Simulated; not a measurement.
# Cl4Mo2, PBE +U: a self-consistent calculation at fixed positions

Program: an electronic-structure code (development build), plane waves with its own PAW datasets. The cell is a known structure type with other elements put in, at an estimated volume. It was generated, and needn't be a real material.

## Input

Lengths are in Å, energies in eV and positions fractional. Keys for the starting density, mixing and convergence are left out.

```yaml
crystal:
  lattice:
    - [1.65832375, 2.87230321, 0.0]
    - [4.97497124, -2.87230321, 0.0]
    - [-1.65832375, 0.9574344, 6.33517038]
  symmetry: { detect: false, time_reversal: true }
  atoms:
    - { symbol: Cl, position: [0.0, 0.421, 0.263] }
    - { symbol: Cl, position: [0.5, 0.921, 0.263] }
    - { symbol: Mo, position: [0.0, 0.0, 0.0], spin: 2.0 }
    - { symbol: Mo, position: [0.5, 0.5, 0.0], spin: 2.0 }
    - { symbol: Cl, position: [0.0, 0.246, 0.738] }
    - { symbol: Cl, position: [0.5, 0.746, 0.738] }
kpoints:
  mp_grid: { grid: [5, 4, 3], shift: [0.5, 0.5, 0.0] }
magnetization:
  spin_polarized: true
  magnetic_field: 3.07
scf:
  occupations: { method: methfessel_paxton, width: 0.0489 }
  lower_state_search: standard
hamiltonian:
  pseudopotentials: { kind: paw }
  xc: pbe
  hubbard:
    projectors: all-electron-ortho-atomic
    sites: [{ species: Mo, l: d, u_eff: 0.74 }]
basis:
  ecutwfc: 420
```

## Result

- Free energy: -14229.6148 eV per cell, -2371.6025 eV per atom (its zero depends on the PAW datasets)
- Energy extrapolated to zero smearing: -14229.6142 eV per cell
- Valence electrons: 56
- k-points at the start of the run: 30
- Spin: collinear
- Total spin moment of the cell: about 4.0 μB

Electrons near each atom are the smooth valence density's integral over a sphere (radii in Å: Cl 1.28, Mo 1.40). The spheres may overlap, only waves up to 11 Å⁻¹ are summed, and the values aren't ionic charges. The spin moments are the program's own, from other spheres that don't overlap.

| Atom | Electrons | Spin moment, μB |
|---|---|---|
| Cl 1 | 6.29 | 0.07 |
| Cl 2 | 6.29 | 0.07 |
| Mo 3 | 12.49 | 1.45 |
| Mo 4 | 12.49 | 1.45 |
| Cl 5 | 6.29 | 0.07 |
| Cl 6 | 6.29 | 0.07 |

Long-wave Fourier components of the smooth valence density, as its integral over the cell times exp(-iG·r), in electrons:

| h k l | d, Å | Re | Im |
|---|---|---|---|
| 0 0 1 | 6.335 | 22.1 | 0.00 |
| 0 0 2 | 3.168 | 1.69 | 0.10 |
| 1 -1 0 | 2.840 | 9.00 | 9.38 |
| 1 1 0 | 2.840 | 9.00 | -9.38 |
| 0 2 -1 | 2.840 | 8.97 | 9.38 |
| 1 -1 1 | 2.749 | 11.2 | 4.73 |
| 1 1 -1 | 2.749 | 11.2 | -4.73 |
| 0 2 0 | 2.749 | 11.2 | 4.73 |
| 1 -1 -1 | 2.458 | 15.0 | -5.01 |
| 1 1 1 | 2.458 | 15.0 | 5.01 |
| 0 2 -2 | 2.458 | 15.0 | -5.01 |
| 1 -1 2 | 2.292 | 14.8 | -6.74 |
| 1 1 -2 | 2.292 | 14.8 | 6.74 |
| 0 2 1 | 2.292 | 14.7 | -6.74 |

This state isn't known to be the ground state.
